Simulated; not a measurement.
# AgPtF6, r2SCAN: a self-consistent calculation at fixed positions

Program: an electronic-structure code (development build), plane waves with its own PAW datasets. The cell is a known structure type with other elements put in, at an estimated volume. It was generated, and needn't be a real material.

## Input

Lengths are in Å, energies in eV and positions fractional. Keys for the starting density, mixing and convergence are left out.

```yaml
crystal:
  lattice:
    - [5.209005, 0.0, 0.0]
    - [-2.604503, 4.511135, 0.0]
    - [0.0, -3.00742, 4.933976]
  atoms:
    - { symbol: Ag, position: [0.0, 0.0, 0.0] }
    - { symbol: Pt, position: [0.5, 0.0, 0.5] }
    - { symbol: F, position: [0.2743, 0.1651, 0.7361] }
    - { symbol: F, position: [0.571, 0.8453, 0.7361] }
    - { symbol: F, position: [0.8908, 0.4618, 0.7361] }
    - { symbol: F, position: [0.7257, 0.8349, 0.2639] }
    - { symbol: F, position: [0.429, 0.1547, 0.2639] }
    - { symbol: F, position: [0.1092, 0.5382, 0.2639] }
kpoints:
  mp_grid: { grid: [4, 5, 4], shift: [0.0, 0.5, 0.0] }
magnetization:
  spin_polarized: false
scf:
  occupations: { method: fermi_dirac, width: 0.0333 }
  lower_state_search: "off"
hamiltonian:
  pseudopotentials: { kind: paw }
  xc: r2scan
basis:
  ecutwfc: 500
```

## Result

- Free energy: -24993.3113 eV per cell, -3124.1639 eV per atom (its zero depends on the PAW datasets)
- Energy extrapolated to zero smearing: -24993.2883 eV per cell
- Valence electrons: 79
- k-points at the start of the run: 42
- Spin: not polarised

Electrons near each atom are the smooth valence density's integral over a sphere (radii in Å: Ag 1.40, Pt 1.40, F 0.96). The spheres may overlap, only waves up to 11 Å⁻¹ are summed, and the values aren't ionic charges.

| Atom | Electrons |
|---|---|
| Ag 1 | 17.75 |
| Pt 2 | 17.16 |
| F 3 | 6.68 |
| F 4 | 6.68 |
| F 5 | 6.68 |
| F 6 | 6.68 |
| F 7 | 6.68 |
| F 8 | 6.68 |

Long-wave Fourier components of the smooth valence density, as the integral over the cell of the density times exp(-iG·r), in electrons:

| h k l | d, Å | Re | Im |
|---|---|---|---|
| 0 0 1 | 4.934 | -1.76 | 0.00 |
| 0 1 -1 | 4.315 | -1.76 | 0.00 |
| 1 0 0 | 4.315 | -1.76 | 0.00 |
| 1 -1 0 | 4.315 | -1.76 | 0.00 |
| 1 0 -1 | 3.852 | 28.2 | 0.00 |
| 1 -1 1 | 3.852 | 28.2 | 0.00 |
| 0 1 0 | 3.852 | 28.2 | 0.00 |
| 0 1 -2 | 2.861 | 21.6 | 0.00 |
| 1 0 1 | 2.861 | 21.6 | 0.00 |
| 1 -1 -1 | 2.861 | 21.6 | 0.00 |
| 1 -2 1 | 2.604 | 5.96 | 0.00 |
| 2 -1 0 | 2.604 | 5.96 | 0.00 |
| 1 1 -1 | 2.604 | 5.96 | 0.00 |
| 1 -1 2 | 2.475 | 4.68 | 0.00 |

This state isn't known to be the ground state.
